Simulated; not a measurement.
# Dy2O6Mn2, a composed functional +U: a self-consistent calculation at fixed positions

Program: an electronic-structure code (development build), plane waves with its own PAW datasets. The cell is a known structure type with other elements put in, at an estimated volume. It was generated, and needn't be a real material. It carries a charge of -2 e.

## Input

Lengths are in Å, energies in eV and positions fractional. Keys for the starting density, mixing and convergence are left out.

```yaml
crystal:
  lattice:
    - [2.680988, 1.547867, 4.318209]
    - [-2.680988, 1.547867, 4.318209]
    - [0.0, -3.095735, 4.318209]
  atoms:
    - { symbol: Dy, position: [0.25, 0.25, 0.25], spin: 5.0 }
    - { symbol: Dy, position: [0.75, 0.75, 0.75], spin: 5.0 }
    - { symbol: O, position: [0.7052, 0.7948, 0.25] }
    - { symbol: O, position: [0.25, 0.7052, 0.7948] }
    - { symbol: O, position: [0.7948, 0.25, 0.7052] }
    - { symbol: O, position: [0.2948, 0.2052, 0.75] }
    - { symbol: O, position: [0.75, 0.2948, 0.2052] }
    - { symbol: O, position: [0.2052, 0.75, 0.2948] }
    - { symbol: Mn, position: [0.0, 0.0, 0.0], spin: -4.5 }
    - { symbol: Mn, position: [0.5, 0.5, 0.5], spin: -4.5 }
kpoints:
  mp_grid: { grid: [4, 4, 4], shift: [0.5, 0.5, 0.5] }
magnetization:
  spin_polarized: true
scf:
  occupations: { method: fermi_dirac }
hamiltonian:
  pseudopotentials: { kind: paw }
  xc: { exchange: r2scan, correlation: pbesol }
  hubbard:
    sites:
      - { species: Dy, l: f, u_eff: 2.59 }
      - { species: Mn, l: d, u_eff: 5.66 }
    projectors: all-electron-ortho-atomic
total_charge: -2
basis:
  ecutwfc: 500
```

## Result

- Free energy: -32470.0613 eV per cell, -3247.0061 eV per atom (its zero depends on the PAW datasets)
- Energy extrapolated to zero smearing: -32469.9663 eV per cell
- Valence electrons: 108
- k-points at the start of the run: 32 (the crystal's symmetry wasn't imposed)
- Spin: collinear
- Total spin moment of the cell: about 0.0 μB

Electrons near each atom are the smooth valence density's integral over a sphere (radii in Å: Dy 1.40, O 0.95, Mn 1.40). The spheres may overlap, only waves up to 11 Å⁻¹ are summed, and the values aren't ionic charges. The spin moments are the program's own, from other spheres that don't overlap.

| Atom | Electrons | Spin moment, μB |
|---|---|---|
| Dy 1 | 18.07 | 4.17 |
| Dy 2 | 17.87 | 4.57 |
| O 3 | 5.92 | -0.02 |
| O 4 | 5.92 | -0.02 |
| O 5 | 5.92 | -0.02 |
| O 6 | 5.92 | -0.02 |
| O 7 | 5.92 | -0.02 |
| O 8 | 5.92 | -0.02 |
| Mn 9 | 16.12 | -3.72 |
| Mn 10 | 16.12 | -3.72 |

Long-wave Fourier components of the smooth valence density, as the integral over the cell of the density times exp(-iG·r), in electrons:

| h k l | d, Å | Re | Im |
|---|---|---|---|
| 0 1 0 | 4.371 | 0.00 | -0.16 |
| 1 0 0 | 4.371 | 0.00 | -0.16 |
| 0 0 1 | 4.371 | 0.00 | -0.16 |
| 1 1 1 | 4.318 | 0.00 | 0.17 |
| 0 1 1 | 3.774 | 3.55 | 0.00 |
| 1 0 1 | 3.774 | 3.54 | 0.00 |
| 1 1 0 | 3.774 | 3.55 | 0.00 |
| 1 -1 0 | 2.681 | 33.5 | -0.02 |
| 0 1 -1 | 2.681 | 33.5 | -0.02 |
| 1 0 -1 | 2.681 | 33.5 | 0.02 |
| 1 2 1 | 2.656 | 34.6 | 0.00 |
| 2 1 1 | 2.656 | 34.6 | 0.00 |
| 1 1 2 | 2.656 | 34.6 | 0.00 |
| 1 -1 1 | 2.285 | 0.00 | -0.12 |

This state isn't known to be the ground state. An open f shell has many self-consistent states, and a run often ends in a higher one.
